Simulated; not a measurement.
# LuBa2ReO6, PBE with spin-orbit coupling: a self-consistent calculation at fixed positions

Program: an electronic-structure code (development build), plane waves with its own PAW datasets. The cell is a known structure type with other elements put in, at an estimated volume. It was generated, and needn't be a real material.

## Input

Lengths are in Å, energies in eV and positions fractional. Keys for the starting density, mixing and convergence are left out.

```yaml
crystal:
  lattice:
    - [0.0, 4.228781, 4.228781]
    - [4.228781, 0.0, 4.228781]
    - [4.228781, 4.228781, 0.0]
  atoms:
    - { symbol: Lu, position: [0.5, 0.5, 0.5] }
    - { symbol: Ba, position: [0.25, 0.25, 0.25] }
    - { symbol: Ba, position: [0.75, 0.75, 0.75] }
    - { symbol: Re, position: [0.0, 0.0, 0.0] }
    - { symbol: O, position: [0.776, 0.224, 0.224] }
    - { symbol: O, position: [0.224, 0.776, 0.224] }
    - { symbol: O, position: [0.224, 0.776, 0.776] }
    - { symbol: O, position: [0.776, 0.224, 0.776] }
    - { symbol: O, position: [0.224, 0.224, 0.776] }
    - { symbol: O, position: [0.776, 0.776, 0.224] }
kpoints:
  mp_grid: { grid: [4, 4, 4], shift: [0.0, 0.0, 0.0] }
magnetization:
  noncollinear: true
  spin_orbit: true
scf:
  occupations: { method: fermi_dirac }
hamiltonian:
  pseudopotentials: { kind: paw_fr }
  xc: pbe
basis:
  ecutwfc: 420
```

## Result

- Free energy: -40968.4266 eV per cell, -4096.8427 eV per atom (its zero depends on the PAW datasets)
- Energy extrapolated to zero smearing: -40968.3567 eV per cell
- Valence electrons: 96
- k-points at the start of the run: 8
- Spin: spinor wavefunctions, with every site's spin moment under 0.01 μB

Electrons near each atom are the smooth valence density's integral over a sphere (radii in Å: Lu 1.40, Ba 1.40, Re 1.40, O 0.95). The spheres may overlap, only waves up to 11 Å⁻¹ are summed, and the values aren't ionic charges.

| Atom | Electrons |
|---|---|
| Lu 1 | 22.93 |
| Ba 2 | 7.36 |
| Ba 3 | 7.36 |
| Re 4 | 15.02 |
| O 5 | 5.73 |
| O 6 | 5.73 |
| O 7 | 5.73 |
| O 8 | 5.73 |
| O 9 | 5.73 |
| O 10 | 5.73 |

Long-wave Fourier components of the smooth valence density, as its integral over the cell times exp(-iG·r), in electrons:

| h k l | d, Å | Re | Im |
|---|---|---|---|
| 0 0 1 | 4.883 | -4.29 | 0.00 |
| 0 1 0 | 4.883 | -4.29 | 0.00 |
| 1 0 0 | 4.883 | -4.29 | 0.00 |
| 1 1 1 | 4.883 | -4.29 | 0.00 |
| 0 1 1 | 4.229 | 30.7 | 0.00 |
| 1 0 1 | 4.229 | 30.7 | 0.00 |
| 1 1 0 | 4.229 | 30.7 | 0.00 |
| 1 2 1 | 2.990 | 23.9 | 0.00 |
| 2 1 1 | 2.990 | 23.9 | 0.00 |
| 0 1 -1 | 2.990 | 23.9 | 0.00 |
| 1 0 -1 | 2.990 | 23.9 | 0.00 |
| 1 1 2 | 2.990 | 23.9 | 0.00 |
| 1 -1 0 | 2.990 | 23.9 | 0.00 |
| 0 1 2 | 2.550 | -10.0 | 0.00 |

This state isn't known to be the ground state.
